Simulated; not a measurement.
# Be11Mn4, a composed functional: a self-consistent calculation at fixed positions

Program: an electronic-structure code (development build), plane waves with its own PAW datasets. The cell is a crystal's, with a point defect. It was generated, and needn't be a real material.

## Input

Lengths are in Å, energies in eV and positions fractional. Keys for the starting density, mixing and convergence are left out.

```yaml
crystal:
  lattice:
    - [4.599009, -0.039728, -0.003723]
    - [-2.152001, 7.671877, 0.05323]
    - [-0.830677, -0.130816, 4.41666]
  atoms:
    - { symbol: Be, position: [0.717365, 0.376998, 0.120671] }
    - { symbol: Be, position: [0.291372, 0.605802, 0.92216] }
    - { symbol: Be, position: [0.006859, 0.969624, 0.033796] }
    - { symbol: Be, position: [0.902269, 0.115442, 0.456716] }
    - { symbol: Mn, position: [0.088275, 0.845171, 0.479859] }
    - { symbol: Mn, position: [0.894524, 0.414653, 0.664419] }
    - { symbol: Mn, position: [0.182038, 0.591271, 0.355099] }
    - { symbol: Be, position: [0.126143, 0.345789, 0.075948] }
    - { symbol: Be, position: [0.855236, 0.643964, 0.963963] }
    - { symbol: Be, position: [0.555908, 0.132878, 0.82626] }
    - { symbol: Be, position: [0.487393, 0.860747, 0.130917] }
    - { symbol: Be, position: [0.396487, 0.170062, 0.38131] }
    - { symbol: Mn, position: [0.605539, 0.874059, 0.646962] }
    - { symbol: Be, position: [0.329223, 0.366156, 0.588346] }
    - { symbol: Be, position: [0.585183, 0.608837, 0.447053] }
kpoints:
  mp_grid: { grid: [4, 3, 4], shift: [0.0, 0.0, 0.5] }
magnetization:
  spin_polarized: false
scf:
  occupations: { method: fermi_dirac, width: 0.0313 }
  lower_state_search: "off"
hamiltonian:
  pseudopotentials: { kind: paw }
  xc:
    exchange: { pbe: { weight: 1.0, kappa: 0.673, mu: 0.1418 } }
    correlation: lyp
basis:
  ecutwfc: 420
```

## Result

- Free energy: -16469.3838 eV per cell, -1097.9589 eV per atom (its zero depends on the PAW datasets)
- Energy extrapolated to zero smearing: -16469.3690 eV per cell
- Valence electrons: 82
- k-points at the start of the run: 24
- Spin: not polarised

Electrons near each atom are the smooth valence density's integral over a sphere (radii in Å: Be 1.31, Mn 1.40). The spheres may overlap, only waves up to 11 Å⁻¹ are summed, and the values aren't ionic charges.

| Atom | Electrons |
|---|---|
| Be 1 | 2.14 |
| Be 2 | 2.42 |
| Be 3 | 1.90 |
| Be 4 | 1.88 |
| Mn 5 | 14.75 |
| Mn 6 | 15.06 |
| Mn 7 | 15.49 |
| Be 8 | 2.26 |
| Be 9 | 2.05 |
| Be 10 | 1.90 |
| Be 11 | 2.01 |
| Be 12 | 2.10 |
| Mn 13 | 14.98 |
| Be 14 | 2.33 |
| Be 15 | 2.90 |

Long-wave Fourier components of the smooth valence density, as its integral over the cell times exp(-iG·r), in electrons:

| h k l | d, Å | Re | Im |
|---|---|---|---|
| 0 1 0 | 7.651 | -7.18 | 19.5 |
| 0 0 1 | 4.417 | -31.7 | 7.86 |
| 1 0 0 | 4.341 | 14.1 | -2.73 |
| 1 -1 0 | 4.327 | -22.4 | 5.79 |
| 0 1 -1 | 3.866 | -5.38 | -18.5 |
| 0 2 0 | 3.825 | 6.10 | 21.2 |
| 0 1 1 | 3.785 | 3.95 | -9.37 |
| 1 0 -1 | 3.429 | 9.99 | 9.10 |
| 1 -1 -1 | 3.393 | 14.0 | 4.57 |
| 1 1 0 | 3.393 | -3.56 | 4.20 |
| 1 -2 0 | 3.373 | 19.5 | -2.68 |
| 0 2 -1 | 2.927 | 20.2 | -14.8 |
| 1 1 -1 | 2.918 | -18.7 | 9.02 |
| 1 -1 1 | 2.857 | 5.22 | -1.97 |

This state isn't known to be the ground state.
